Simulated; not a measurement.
# RbCs3Y2Cl12Na2, a composed functional: a self-consistent calculation at fixed positions

Program: an electronic-structure code (development build), plane waves with its own PAW datasets. The cell is a crystal's, with a point defect. It was generated, and needn't be a real material.

## Input

Lengths are in Å, energies in eV and positions fractional. Keys for the starting density, mixing and convergence are left out.

```yaml
crystal:
  lattice:
    - [-5.586028, 10.989871, 5.618852]
    - [5.521738, 0.031452, 5.491656]
    - [5.545178, 5.470505, 0.008012]
  atoms:
    - { symbol: Rb, position: [0.123397, 0.373582, 0.253634] }
    - { symbol: Cs, position: [0.625109, 0.877055, 0.241984] }
    - { symbol: Cs, position: [0.37113, 0.125531, 0.744695] }
    - { symbol: Cs, position: [0.876252, 0.631194, 0.747406] }
    - { symbol: "Y", position: [0.000798, 0.998221, 0.995879] }
    - { symbol: "Y", position: [0.500363, 0.502729, 0.995491] }
    - { symbol: Cl, position: [0.376448, 0.627483, 0.239026] }
    - { symbol: Cl, position: [0.877732, 0.117554, 0.246343] }
    - { symbol: Cl, position: [0.119128, 0.876698, 0.247492] }
    - { symbol: Cl, position: [0.618074, 0.374866, 0.248365] }
    - { symbol: Cl, position: [0.121377, 0.875848, 0.759132] }
    - { symbol: Cl, position: [0.619995, 0.379744, 0.758149] }
    - { symbol: Cl, position: [0.378167, 0.614915, 0.756419] }
    - { symbol: Cl, position: [0.880667, 0.120707, 0.756526] }
    - { symbol: Cl, position: [0.121121, 0.364121, 0.765946] }
    - { symbol: Cl, position: [0.625803, 0.863723, 0.758831] }
    - { symbol: Cl, position: [0.378875, 0.137609, 0.237442] }
    - { symbol: Cl, position: [0.87669, 0.620663, 0.254084] }
    - { symbol: Na, position: [0.249345, 0.748673, 0.50305] }
    - { symbol: Na, position: [0.749245, 0.248065, 0.49475] }
kpoints:
  mp_grid: { grid: [2, 3, 3], shift: [0.0, 0.0, 0.5] }
magnetization:
  spin_polarized: false
scf:
  occupations: { method: fermi_dirac, width: 0.0348 }
  lower_state_search: "off"
hamiltonian:
  pseudopotentials: { kind: paw }
  xc: { exchange: { slater: 0.12, pbe: 0.88 }, correlation: lyp }
total_charge: 2
basis:
  ecutwfc: 420
```

## Result

- Free energy: -43732.6087 eV per cell, -2186.6304 eV per atom (its zero depends on the PAW datasets)
- Energy extrapolated to zero smearing: -43732.5559 eV per cell
- Valence electrons: 158
- k-points at the start of the run: 10
- Spin: not polarised

Electrons near each atom are the smooth valence density's integral over a sphere (radii in Å: Rb 1.40, Cs 1.40, Y 1.40, Cl 1.28, Na 1.40). The spheres may overlap, only waves up to 11 Å⁻¹ are summed, and the values aren't ionic charges.

| Atom | Electrons |
|---|---|
| Rb 1 | 7.38 |
| Cs 2 | 6.63 |
| Cs 3 | 6.63 |
| Cs 4 | 6.63 |
| Y 5 | 8.71 |
| Y 6 | 8.72 |
| Cl 7 | 6.12 |
| Cl 8 | 6.12 |
| Cl 9 | 6.13 |
| Cl 10 | 6.14 |
| Cl 11 | 6.15 |
| Cl 12 | 6.13 |
| Cl 13 | 6.14 |
| Cl 14 | 6.15 |
| Cl 15 | 6.13 |
| Cl 16 | 6.14 |
| Cl 17 | 6.13 |
| Cl 18 | 6.12 |
| Na 19 | 8.21 |
| Na 20 | 8.22 |

Long-wave Fourier components of the smooth valence density, as its integral over the cell times exp(-iG·r), in electrons:

| h k l | d, Å | Re | Im |
|---|---|---|---|
| 1 0 0 | 12.839 | 0.45 | -0.22 |
| 0 1 1 | 6.668 | -0.86 | 0.50 |
| 0 1 0 | 6.614 | -0.42 | -0.26 |
| 1 0 1 | 6.595 | -0.38 | -0.50 |
| 2 0 0 | 6.420 | 4.52 | -0.69 |
| 1 1 1 | 6.370 | 3.44 | 0.47 |
| 0 0 1 | 6.357 | 4.24 | -0.10 |
| 1 -1 0 | 6.322 | 4.69 | 0.51 |
| 1 -1 -1 | 5.549 | 30.0 | -0.94 |
| 1 1 0 | 5.519 | 30.0 | 0.57 |
| 2 0 1 | 5.474 | 30.0 | -0.73 |
| 1 0 -1 | 5.088 | -0.73 | -0.21 |
| 2 1 1 | 5.069 | 0.67 | 0.19 |
| 2 -1 0 | 5.043 | -0.11 | 0.46 |

This state isn't known to be the ground state.
